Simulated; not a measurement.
# Zn2Mn4O8, a composed functional: a self-consistent calculation at fixed positions

Program: an electronic-structure code (development build), plane waves with its own PAW datasets. The cell is a slab in vacuum. It was generated, and needn't be a real material.

## Input

Lengths are in Å, energies in eV and positions fractional. Keys for the starting density, mixing and convergence are left out.

```yaml
crystal:
  lattice:
    - [6.195297, 0.0, 0.0]
    - [2.747152, -5.027123, 0.0]
    - [0.0, 0.0, 20.98008377]
  atoms:
    - { symbol: Zn, position: [0.722374, 0.759413, 0.56658974] }
    - { symbol: Zn, position: [0.047956, 0.042791, 0.49157711] }
    - { symbol: Mn, position: [0.392283, 0.42201, 0.52150618] }
    - { symbol: Mn, position: [0.572839, 0.628544, 0.41823283] }
    - { symbol: Mn, position: [0.107166, 0.521472, 0.40514614] }
    - { symbol: Mn, position: [0.56821, 0.133267, 0.41360005] }
    - { symbol: O, position: [0.658691, 0.286186, 0.46722166] }
    - { symbol: O, position: [0.470276, 0.13917, 0.57265969] }
    - { symbol: O, position: [0.005932, 0.157262, 0.58473585] }
    - { symbol: O, position: [0.493487, 0.636105, 0.58681045] }
    - { symbol: O, position: [0.036903, 0.603162, 0.59485386] }
    - { symbol: O, position: [0.236055, 0.266398, 0.47737281] }
    - { symbol: O, position: [0.709989, 0.824999, 0.46662248] }
    - { symbol: O, position: [0.226173, 0.729532, 0.47294655] }
kpoints:
  mp_grid: { grid: [4, 4, 1], shift: [0.0, 0.5, 0.0] }
magnetization:
  spin_polarized: false
scf:
  occupations: { method: fermi_dirac }
  lower_state_search: "off"
hamiltonian:
  pseudopotentials: { kind: paw }
  xc:
    exchange: { pbe: { weight: 1.0, kappa: 0.61, mu: 0.1393 } }
    correlation: pbe
efield:
  axis: 3
  dipole_correction: true
  amplitude: 0.118
basis:
  ecutwfc: 420
```

## Result

- Free energy: -26498.8858 eV per cell, -1892.7776 eV per atom (its zero depends on the PAW datasets)
- Energy extrapolated to zero smearing: -26498.4615 eV per cell
- Valence electrons: 132
- k-points at the start of the run: 8
- Spin: not polarised

Electrons near each atom are the smooth valence density's integral over a sphere (radii in Å: Zn 1.40, Mn 1.40, O 0.95). The spheres may overlap, only waves up to 11 Å⁻¹ are summed, and the values aren't ionic charges.

| Atom | Electrons |
|---|---|
| Zn 1 | 11.91 |
| Zn 2 | 12.17 |
| Mn 3 | 15.78 |
| Mn 4 | 14.28 |
| Mn 5 | 14.13 |
| Mn 6 | 15.27 |
| O 7 | 5.78 |
| O 8 | 5.46 |
| O 9 | 5.21 |
| O 10 | 5.36 |
| O 11 | 5.34 |
| O 12 | 5.58 |
| O 13 | 5.55 |
| O 14 | 5.78 |

Long-wave Fourier components of the smooth valence density, as the integral over the cell of the density times exp(-iG·r), in electrons:

| h k l | d, Å | Re | Im |
|---|---|---|---|
| 0 0 1 | 20.980 | -119 | -9.19 |
| 0 0 2 | 10.490 | 85.6 | 15.1 |
| 0 0 3 | 6.993 | -42.1 | -16.1 |
| 1 0 0 | 5.436 | -18.5 | -1.71 |
| 1 0 1 | 5.263 | 16.6 | 7.18 |
| 1 0 -1 | 5.263 | 17.3 | -2.59 |
| 0 0 4 | 5.245 | 2.06 | 12.8 |
| 1 1 0 | 5.109 | -6.84 | 17.9 |
| 0 1 0 | 5.027 | -15.3 | 1.08 |
| 1 1 1 | 4.964 | 9.88 | -15.4 |
| 1 1 -1 | 4.964 | -1.15 | -16.8 |
| 0 1 1 | 4.889 | 9.94 | 3.90 |
| 0 1 -1 | 4.889 | 15.2 | -4.04 |
| 1 0 2 | 4.827 | -12.0 | -11.9 |

This state isn't known to be the ground state. Spin polarisation was switched off, and a magnetic state may lie much lower.
